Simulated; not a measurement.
# Tm2Sb4Ag2, a composed functional: a self-consistent calculation at fixed positions

Program: an electronic-structure code (development build), plane waves with its own PAW datasets. The cell is a known structure type with other elements put in, then strained and with its atoms displaced. It was generated, and needn't be a real material.

## Input

Lengths are in Å, energies in eV and positions fractional. Keys for the starting density, mixing and convergence are left out.

```yaml
crystal:
  lattice:
    - [4.304115, 0.011551, 0.043227]
    - [0.011551, 4.374618, 0.003445]
    - [0.105945, 0.008444, 10.782359]
  atoms:
    - { symbol: Tm, position: [0.247363, 0.230239, 0.253819] }
    - { symbol: Tm, position: [0.778469, 0.752424, 0.731946] }
    - { symbol: Sb, position: [0.27035, 0.275087, 0.810258] }
    - { symbol: Sb, position: [0.775387, 0.754692, 0.182544] }
    - { symbol: Ag, position: [0.732929, 0.281978, 0.001213] }
    - { symbol: Ag, position: [0.249969, 0.769524, 0.016187] }
    - { symbol: Sb, position: [0.75355, 0.241132, 0.496542] }
    - { symbol: Sb, position: [0.270459, 0.756128, 0.490771] }
kpoints:
  mp_grid: { grid: [4, 4, 2], shift: [0.0, 0.0, 0.5] }
magnetization:
  spin_polarized: false
scf:
  occupations: { method: methfessel_paxton, width: 0.0791 }
  lower_state_search: standard
hamiltonian:
  pseudopotentials: { kind: paw }
  xc: { exchange: r2scan, correlation: pbe }
basis:
  ecutwfc: 500
```

## Result

- Free energy: -67045.8717 eV per cell, -8380.7340 eV per atom (its zero depends on the PAW datasets)
- Energy extrapolated to zero smearing: -67045.8729 eV per cell
- Valence electrons: 144
- k-points at the start of the run: 16
- Spin: not polarised

Electrons near each atom are the smooth valence density's integral over a sphere (radii in Å: Tm 1.40, Sb 1.40, Ag 1.40). The spheres may overlap, only waves up to 11 Å⁻¹ are summed, and the values aren't ionic charges.

| Atom | Electrons |
|---|---|
| Tm 1 | 20.81 |
| Tm 2 | 20.78 |
| Sb 3 | 13.16 |
| Sb 4 | 13.25 |
| Ag 5 | 18.04 |
| Ag 6 | 18.06 |
| Sb 7 | 13.07 |
| Sb 8 | 13.07 |

Long-wave Fourier components of the smooth valence density, as its integral over the cell times exp(-iG·r), in electrons:

| h k l | d, Å | Re | Im |
|---|---|---|---|
| 0 0 1 | 10.781 | 16.2 | -3.02 |
| 0 0 2 | 5.390 | 0.84 | -5.93 |
| 0 1 0 | 4.375 | 1.03 | 0.46 |
| 1 0 0 | 4.303 | 1.15 | -0.36 |
| 0 1 1 | 4.056 | -16.9 | -5.12 |
| 0 1 -1 | 4.051 | 11.3 | 3.09 |
| 1 0 1 | 4.024 | -18.3 | -1.17 |
| 1 0 -1 | 3.970 | 16.9 | -1.37 |
| 0 0 3 | 3.594 | -4.29 | -7.34 |
| 0 1 2 | 3.399 | 18.9 | -0.80 |
| 1 0 2 | 3.396 | 10.8 | -1.12 |
| 0 1 -2 | 3.394 | -22.0 | 2.16 |
| 1 0 -2 | 3.331 | -22.2 | 4.42 |
| 1 1 0 | 3.076 | -5.32 | 1.09 |

This state isn't known to be the ground state.
